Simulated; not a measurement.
# BaMoP2O8, PBE: a self-consistent calculation at fixed positions

Program: an electronic-structure code (development build), plane waves with its own PAW datasets. The cell is a slab in vacuum. It was generated, and needn't be a real material.

## Input

Lengths are in Å, energies in eV and positions fractional. Keys for the starting density, mixing and convergence are left out.

```yaml
crystal:
  lattice:
    - [4.781417, 0.0, 0.0]
    - [-1.968671, 4.249721, 0.0]
    - [0.0, 0.0, 24.54447018]
  atoms:
    - { symbol: Ba, position: [0.024628, 0.944655, 0.46030863] }
    - { symbol: Mo, position: [0.058295, 0.874706, 0.62254778] }
    - { symbol: P, position: [0.640242, 0.352385, 0.3663186] }
    - { symbol: P, position: [0.424233, 0.534638, 0.55687129] }
    - { symbol: O, position: [0.759298, 0.694109, 0.35934315] }
    - { symbol: O, position: [0.761984, 0.648513, 0.56144459] }
    - { symbol: O, position: [0.275435, 0.182421, 0.56035262] }
    - { symbol: O, position: [0.300206, 0.233387, 0.35828187] }
    - { symbol: O, position: [0.824593, 0.081438, 0.64171813] }
    - { symbol: O, position: [0.282955, 0.638244, 0.60267162] }
    - { symbol: O, position: [0.715792, 0.270861, 0.42171306] }
    - { symbol: O, position: [0.352495, 0.602893, 0.49888459] }
kpoints:
  mp_grid: { grid: [4, 4, 1], shift: [0.5, 0.0, 0.0] }
magnetization:
  spin_polarized: false
scf:
  occupations: { method: fermi_dirac }
hamiltonian:
  pseudopotentials: { kind: paw }
  xc: pbe
basis:
  ecutwfc: 420
efield:
  axis: 3
  dipole_correction: true
```

## Result

- Free energy: -16957.8985 eV per cell, -1413.1582 eV per atom (its zero depends on the PAW datasets)
- Energy extrapolated to zero smearing: -16957.8724 eV per cell
- Valence electrons: 82
- k-points at the start of the run: 8
- Spin: not polarised

Electrons near each atom are the smooth valence density's integral over a sphere (radii in Å: Ba 1.40, Mo 1.40, P 1.39, O 0.95). The spheres may overlap, only waves up to 11 Å⁻¹ are summed, and the values aren't ionic charges.

| Atom | Electrons |
|---|---|
| Ba 1 | 7.33 |
| Mo 2 | 13.12 |
| P 3 | 9.04 |
| P 4 | 10.64 |
| O 5 | 5.86 |
| O 6 | 6.00 |
| O 7 | 5.98 |
| O 8 | 5.82 |
| O 9 | 5.57 |
| O 10 | 6.03 |
| O 11 | 5.88 |
| O 12 | 5.87 |

Long-wave Fourier components of the smooth valence density, as its integral over the cell times exp(-iG·r), in electrons:

| h k l | d, Å | Re | Im |
|---|---|---|---|
| 0 0 1 | 24.544 | -65.7 | 5.79 |
| 0 0 2 | 12.272 | 27.2 | -10.4 |
| 0 0 3 | 8.181 | 10.2 | 12.3 |
| 0 0 4 | 6.136 | -27.1 | -10.2 |
| 0 0 5 | 4.909 | 20.5 | 4.29 |
| 1 0 0 | 4.338 | 6.04 | -2.92 |
| 1 0 1 | 4.272 | 2.16 | 12.0 |
| 1 0 -1 | 4.272 | -9.89 | -4.32 |
| 0 1 0 | 4.250 | 2.13 | 5.97 |
| 0 1 1 | 4.187 | -9.11 | 0.89 |
| 0 1 -1 | 4.187 | 8.66 | -11.7 |
| 0 0 6 | 4.091 | -2.78 | 2.91 |
| 1 0 2 | 4.090 | -11.6 | -15.5 |
| 1 0 -2 | 4.090 | 9.12 | 4.26 |

This state isn't known to be the ground state.
